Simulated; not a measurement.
# Fe4Yb2Ti2Os4, r2SCAN: a self-consistent calculation at fixed positions

Program: an electronic-structure code (development build), plane waves with its own PAW datasets. The cell is a stack of two films. It was generated, and needn't be a real material.

## Input

Lengths are in Å, energies in eV and positions fractional. Keys for the starting density, mixing and convergence are left out.

```yaml
crystal:
  lattice:
    - [5.008099, 0.037561, -0.083086]
    - [2.471521, -4.333643, -0.108314]
    - [-0.151745, 0.140812, 9.33376]
  atoms:
    - { symbol: Fe, position: [0.660493, 0.799898, 0.381792] }
    - { symbol: Fe, position: [0.455911, 0.598121, 0.143735] }
    - { symbol: Fe, position: [0.138484, 0.783233, 0.386387] }
    - { symbol: Fe, position: [0.650864, 0.219462, 0.369586] }
    - { symbol: Yb, position: [0.851834, 0.906034, 0.072684] }
    - { symbol: Yb, position: [0.125817, 0.268504, 0.189164] }
    - { symbol: Ti, position: [0.76287, 0.085742, 0.747935] }
    - { symbol: Ti, position: [0.10162, 0.436492, 0.852828] }
    - { symbol: Os, position: [0.293136, 0.592104, 0.599926] }
    - { symbol: Os, position: [0.277941, 0.109761, 0.592338] }
    - { symbol: Os, position: [0.407499, 0.806732, 0.81795] }
    - { symbol: Os, position: [0.760716, 0.58286, 0.608453] }
kpoints:
  mp_grid: { grid: [4, 4, 2], shift: [0.5, 0.0, 0.5] }
magnetization:
  spin_polarized: false
scf:
  occupations: { method: fermi_dirac }
  lower_state_search: "off"
hamiltonian:
  pseudopotentials: { kind: paw }
  xc: r2scan
basis:
  ecutwfc: 500
```

## Result

- Free energy: -96146.3327 eV per cell, -8012.1944 eV per atom (its zero depends on the PAW datasets)
- Energy extrapolated to zero smearing: -96145.9867 eV per cell
- Valence electrons: 200
- k-points at the start of the run: 16
- Spin: not polarised

Electrons near each atom are the smooth valence density's integral over a sphere (radii in Å: Fe 1.40, Yb 1.40, Ti 1.40, Os 1.40). The spheres may overlap, only waves up to 11 Å⁻¹ are summed, and the values aren't ionic charges.

| Atom | Electrons |
|---|---|
| Fe 1 | 16.18 |
| Fe 2 | 15.48 |
| Fe 3 | 16.14 |
| Fe 4 | 15.87 |
| Yb 5 | 22.19 |
| Yb 6 | 22.15 |
| Ti 7 | 10.85 |
| Ti 8 | 10.86 |
| Os 9 | 15.63 |
| Os 10 | 15.29 |
| Os 11 | 15.02 |
| Os 12 | 15.48 |

Long-wave Fourier components of the smooth valence density, as its integral over the cell times exp(-iG·r), in electrons:

| h k l | d, Å | Re | Im |
|---|---|---|---|
| 0 0 1 | 9.327 | -18.4 | -14.6 |
| 0 0 2 | 4.663 | -12.2 | -19.2 |
| 1 0 0 | 4.369 | -0.44 | -4.31 |
| 0 1 0 | 4.351 | 4.92 | 20.1 |
| 1 1 0 | 4.310 | -1.33 | 3.89 |
| 0 1 -1 | 3.990 | 9.93 | 1.33 |
| 1 1 -1 | 3.979 | -11.4 | 10.1 |
| 1 0 -1 | 3.977 | 8.28 | 9.51 |
| 1 0 1 | 3.936 | 21.6 | -5.34 |
| 0 1 1 | 3.897 | -0.58 | -8.86 |
| 1 1 1 | 3.849 | 8.34 | 0.02 |
| 1 1 -2 | 3.236 | 13.0 | 12.0 |
| 0 1 -2 | 3.231 | 13.5 | 6.07 |
| 1 0 -2 | 3.210 | 13.8 | 16.9 |

This state isn't known to be the ground state.
